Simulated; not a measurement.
# Bi4Rh2, HSE06: a self-consistent calculation at fixed positions

Program: an electronic-structure code (development build), plane waves with its own PAW datasets. The cell is a known structure type with other elements put in, at an estimated volume. It was generated, and needn't be a real material.

## Input

Lengths are in Å, energies in eV and positions fractional. Keys for the starting density, mixing and convergence are left out.

```yaml
crystal:
  lattice:
    - [0.0, 0.0, 6.0580213]
    - [5.20747593, -3.03555727, 3.02901065]
    - [5.20747593, 3.03555727, -3.02901065]
  atoms:
    - { symbol: Bi, position: [0.2088, 0.9094, 0.327] }
    - { symbol: Bi, position: [0.7912, 0.0906, 0.673] }
    - { symbol: Bi, position: [0.2912, 0.327, 0.9094] }
    - { symbol: Bi, position: [0.7088, 0.673, 0.0906] }
    - { symbol: Rh, position: [0.25, 0.0, 0.0], spin: 1.0 }
    - { symbol: Rh, position: [0.75, 0.0, 0.0], spin: 1.0 }
kpoints:
  mp_grid: { grid: [4, 4, 4], shift: [0, 0, 0] }
magnetization:
  spin_polarized: true
scf:
  occupations: { method: fermi_dirac, width: 0.0139 }
hamiltonian:
  pseudopotentials: { kind: paw }
  xc: hse06
basis:
  ecutwfc: 420
```

## Result

- Free energy: -62404.7354 eV per cell, -10400.7892 eV per atom (its zero depends on the PAW datasets)
- Energy extrapolated to zero smearing: -62404.7341 eV per cell
- Valence electrons: 94
- k-points at the start of the run: 18
- Spin: collinear, with every site's spin moment under 0.01 μB

Electrons near each atom are the smooth valence density's integral over a sphere (radii in Å: Bi 1.40, Rh 1.40). The spheres may overlap, only waves up to 11 Å⁻¹ are summed, and the values aren't ionic charges.

| Atom | Electrons |
|---|---|
| Bi 1 | 13.15 |
| Bi 2 | 13.15 |
| Bi 3 | 13.15 |
| Bi 4 | 13.15 |
| Rh 5 | 17.27 |
| Rh 6 | 17.27 |

Long-wave Fourier components of the smooth valence density, as its integral over the cell times exp(-iG·r), in electrons:

| h k l | d, Å | Re | Im |
|---|---|---|---|
| 0 0 1 | 5.245 | 38.0 | 0.00 |
| 0 1 0 | 5.245 | 38.0 | 0.00 |
| 0 1 1 | 5.207 | 32.9 | 0.00 |
| 1 0 -2 | 3.310 | -33.4 | 0.00 |
| 1 1 1 | 3.310 | -33.4 | 0.00 |
| 1 2 0 | 3.310 | 33.4 | 0.00 |
| 1 -1 -1 | 3.310 | 33.4 | 0.00 |
| 0 1 -1 | 3.036 | -6.15 | 0.00 |
| 2 1 -1 | 3.029 | 9.79 | 0.00 |
| 0 1 2 | 3.014 | 16.9 | 0.00 |
| 0 2 1 | 3.014 | 16.9 | 0.00 |
| 1 0 1 | 2.626 | -8.82 | 0.00 |
| 1 1 -2 | 2.626 | -8.82 | 0.00 |
| 1 2 -1 | 2.626 | 8.82 | 0.00 |

This state isn't known to be the ground state.
